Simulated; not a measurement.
# Ti2AlNb, ωPBEh: a self-consistent calculation at fixed positions

Program: an electronic-structure code (development build), plane waves with its own PAW datasets. The cell is a known structure type with other elements put in, at an estimated volume. It was generated, and needn't be a real material.

## Input

Lengths are in Å, energies in eV and positions fractional. Keys for the starting density, mixing and convergence are left out.

```yaml
crystal:
  lattice:
    - [0.0, 3.0616192, 3.0616192]
    - [3.0616192, 0.0, 3.0616192]
    - [3.0616192, 3.0616192, 0.0]
  atoms:
    - { symbol: Ti, position: [0.25, 0.25, 0.25], spin: 1.0 }
    - { symbol: Ti, position: [0.75, 0.75, 0.75], spin: 1.0 }
    - { symbol: Al, position: [0.0, 0.0, 0.0] }
    - { symbol: Nb, position: [0.5, 0.5, 0.5], spin: 1.0 }
kpoints:
  mp_grid: { grid: [5, 5, 5], shift: [0, 0, 0] }
magnetization:
  spin_polarized: true
scf:
  occupations: { method: fermi_dirac }
hamiltonian:
  pseudopotentials: { kind: paw }
  xc: wpbeh
basis:
  ecutwfc: 420
```

## Result

- Free energy: -10091.2187 eV per cell, -2522.8047 eV per atom (its zero depends on the PAW datasets)
- Energy extrapolated to zero smearing: -10091.1708 eV per cell
- Valence electrons: 40
- k-points at the start of the run: 10
- Spin: collinear, with every site's spin moment under 0.01 μB

Electrons near each atom are the smooth valence density's integral over a sphere (radii in Å: Ti 1.40, Al 1.40, Nb 1.40). The spheres may overlap, only waves up to 11 Å⁻¹ are summed, and the values aren't ionic charges.

| Atom | Electrons |
|---|---|
| Ti 1 | 11.33 |
| Ti 2 | 11.33 |
| Al 3 | 2.67 |
| Nb 4 | 11.86 |

Long-wave Fourier components of the smooth valence density, as the integral over the cell of the density times exp(-iG·r), in electrons:

| h k l | d, Å | Re | Im |
|---|---|---|---|
| 0 1 0 | 3.535 | -7.10 | 0.00 |
| 1 0 0 | 3.535 | -7.10 | 0.00 |
| 0 0 1 | 3.535 | -7.10 | 0.00 |
| 1 1 1 | 3.535 | -7.10 | 0.00 |
| 0 1 1 | 3.062 | -7.18 | 0.00 |
| 1 0 1 | 3.062 | -7.18 | 0.00 |
| 1 1 0 | 3.062 | -7.18 | 0.00 |
| 0 1 -1 | 2.165 | 14.7 | 0.00 |
| 1 0 -1 | 2.165 | 14.7 | 0.00 |
| 1 1 2 | 2.165 | 14.7 | 0.00 |
| 1 2 1 | 2.165 | 14.7 | 0.00 |
| 1 -1 0 | 2.165 | 14.7 | 0.00 |
| 2 1 1 | 2.165 | 14.7 | 0.00 |
| 0 1 2 | 1.846 | -3.28 | 0.00 |

This state isn't known to be the ground state.
